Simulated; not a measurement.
# Zr2Mo4, PBEsol: a self-consistent calculation at fixed positions

Program: an electronic-structure code (development build), plane waves with its own PAW datasets. The cell is strained, with displaced atoms. It was generated, and needn't be a real material.

## Input

Lengths are in Å, energies in eV and positions fractional. Keys for the starting density, mixing and convergence are left out.

```yaml
crystal:
  lattice:
    - [-0.017481, 3.967173, 4.087611]
    - [3.87576, 0.10966, 3.96047]
    - [3.905113, 3.869385, 0.080307]
  atoms:
    - { symbol: Zr, position: [0.003309, 0.977642, 0.000837] }
    - { symbol: Zr, position: [0.230951, 0.257591, 0.24526] }
    - { symbol: Mo, position: [0.617031, 0.636962, 0.591818] }
    - { symbol: Mo, position: [0.149249, 0.569469, 0.653769] }
    - { symbol: Mo, position: [0.62531, 0.639345, 0.146477] }
    - { symbol: Mo, position: [0.63773, 0.099217, 0.627994] }
kpoints:
  mp_grid: { grid: [4, 4, 4], shift: [0.0, 0.0, 0.5] }
magnetization:
  spin_polarized: false
scf:
  occupations: { method: gaussian, width: 0.2929 }
  lower_state_search: "off"
hamiltonian:
  pseudopotentials: { kind: paw }
  xc: pbesol
basis:
  ecutwfc: 420
```

## Result

- Free energy: -27846.3162 eV per cell, -4641.0527 eV per atom (its zero depends on the PAW datasets)
- Energy extrapolated to zero smearing: -27846.2102 eV per cell
- Valence electrons: 80
- k-points at the start of the run: 32
- Spin: not polarised

Electrons near each atom are the smooth valence density's integral over a sphere (radii in Å: Zr 1.40, Mo 1.40). The spheres may overlap, only waves up to 11 Å⁻¹ are summed, and the values aren't ionic charges.

| Atom | Electrons |
|---|---|
| Zr 1 | 9.86 |
| Zr 2 | 9.90 |
| Mo 3 | 12.74 |
| Mo 4 | 12.64 |
| Mo 5 | 12.78 |
| Mo 6 | 12.68 |

Long-wave Fourier components of the smooth valence density, as its integral over the cell times exp(-iG·r), in electrons:

| h k l | d, Å | Re | Im |
|---|---|---|---|
| 1 0 0 | 4.611 | -6.45 | 5.54 |
| 1 1 1 | 4.585 | -9.86 | -2.97 |
| 0 0 1 | 4.462 | -7.04 | 5.10 |
| 0 1 0 | 4.418 | -6.60 | 7.08 |
| 1 1 0 | 3.979 | -3.96 | 0.19 |
| 0 1 1 | 3.899 | 3.65 | 1.04 |
| 1 0 1 | 3.859 | 6.11 | -1.59 |
| 2 1 1 | 2.847 | 10.9 | -0.74 |
| 1 0 -1 | 2.802 | 10.7 | -2.31 |
| 1 2 1 | 2.768 | 9.82 | -0.46 |
| 1 1 2 | 2.748 | 11.3 | 0.21 |
| 1 -1 0 | 2.738 | 11.3 | 6.52 |
| 0 1 -1 | 2.700 | 9.05 | 0.28 |
| 2 1 0 | 2.432 | 12.1 | 13.0 |

This state isn't known to be the ground state.
